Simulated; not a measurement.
# Fe6Ge2, PBE: a self-consistent calculation at fixed positions

Program: an electronic-structure code (development build), plane waves with its own PAW datasets. The cell is disordered. It was generated, and needn't be a real material.

## Input

Lengths are in Å, energies in eV and positions fractional. Keys for the starting density, mixing and convergence are left out.

```yaml
crystal:
  lattice:
    - [4.421903, -0.232351, -0.163304]
    - [-0.244146, 4.913028, 0.635103]
    - [-0.397694, 0.188872, 4.814458]
  atoms:
    - { symbol: Fe, position: [0.191449, 0.160792, 0.601256] }
    - { symbol: Fe, position: [0.889179, 0.738957, 0.583913] }
    - { symbol: Fe, position: [0.828626, 0.718076, 0.092146] }
    - { symbol: Fe, position: [0.891401, 0.307363, 0.913868] }
    - { symbol: Fe, position: [0.307722, 0.69026, 0.926444] }
    - { symbol: Fe, position: [0.387005, 0.827935, 0.382224] }
    - { symbol: Ge, position: [0.654977, 0.340606, 0.450042] }
    - { symbol: Ge, position: [0.401536, 0.229143, 0.050192] }
kpoints:
  mp_grid: { grid: [4, 4, 4], shift: [0.0, 0.0, 0.0] }
magnetization:
  spin_polarized: false
scf:
  occupations: { method: fermi_dirac }
  lower_state_search: "off"
hamiltonian:
  pseudopotentials: { kind: paw }
  xc: pbe
basis:
  ecutwfc: 420
```

## Result

- Free energy: -35467.4380 eV per cell, -4433.4298 eV per atom (its zero depends on the PAW datasets)
- Energy extrapolated to zero smearing: -35467.1688 eV per cell
- Valence electrons: 124
- k-points at the start of the run: 36
- Spin: not polarised

Electrons near each atom are the smooth valence density's integral over a sphere (radii in Å: Fe 1.40, Ge 1.40). The spheres may overlap, only waves up to 11 Å⁻¹ are summed, and the values aren't ionic charges.

| Atom | Electrons |
|---|---|
| Fe 1 | 16.00 |
| Fe 2 | 16.15 |
| Fe 3 | 15.93 |
| Fe 4 | 16.10 |
| Fe 5 | 16.03 |
| Fe 6 | 15.94 |
| Ge 7 | 13.57 |
| Ge 8 | 13.69 |

Long-wave Fourier components of the smooth valence density, as its integral over the cell times exp(-iG·r), in electrons:

| h k l | d, Å | Re | Im |
|---|---|---|---|
| 0 1 0 | 4.869 | -4.66 | 6.17 |
| 0 0 1 | 4.738 | 2.53 | 4.33 |
| 1 0 0 | 4.382 | 1.29 | -2.16 |
| 0 1 1 | 3.704 | -3.22 | -3.40 |
| 1 -1 0 | 3.408 | -1.70 | -20.0 |
| 1 0 -1 | 3.400 | -3.39 | -18.0 |
| 0 1 -1 | 3.153 | -20.1 | 0.74 |
| 1 1 0 | 3.124 | -5.31 | -12.5 |
| 1 -1 -1 | 3.061 | -0.73 | 9.54 |
| 1 0 1 | 3.061 | 6.69 | 16.7 |
| 1 1 1 | 2.642 | 2.39 | 10.0 |
| 1 1 -1 | 2.576 | -3.83 | 5.70 |
| 1 -1 1 | 2.543 | -13.3 | 14.5 |
| 0 2 0 | 2.434 | -55.2 | -0.71 |

This state isn't known to be the ground state.
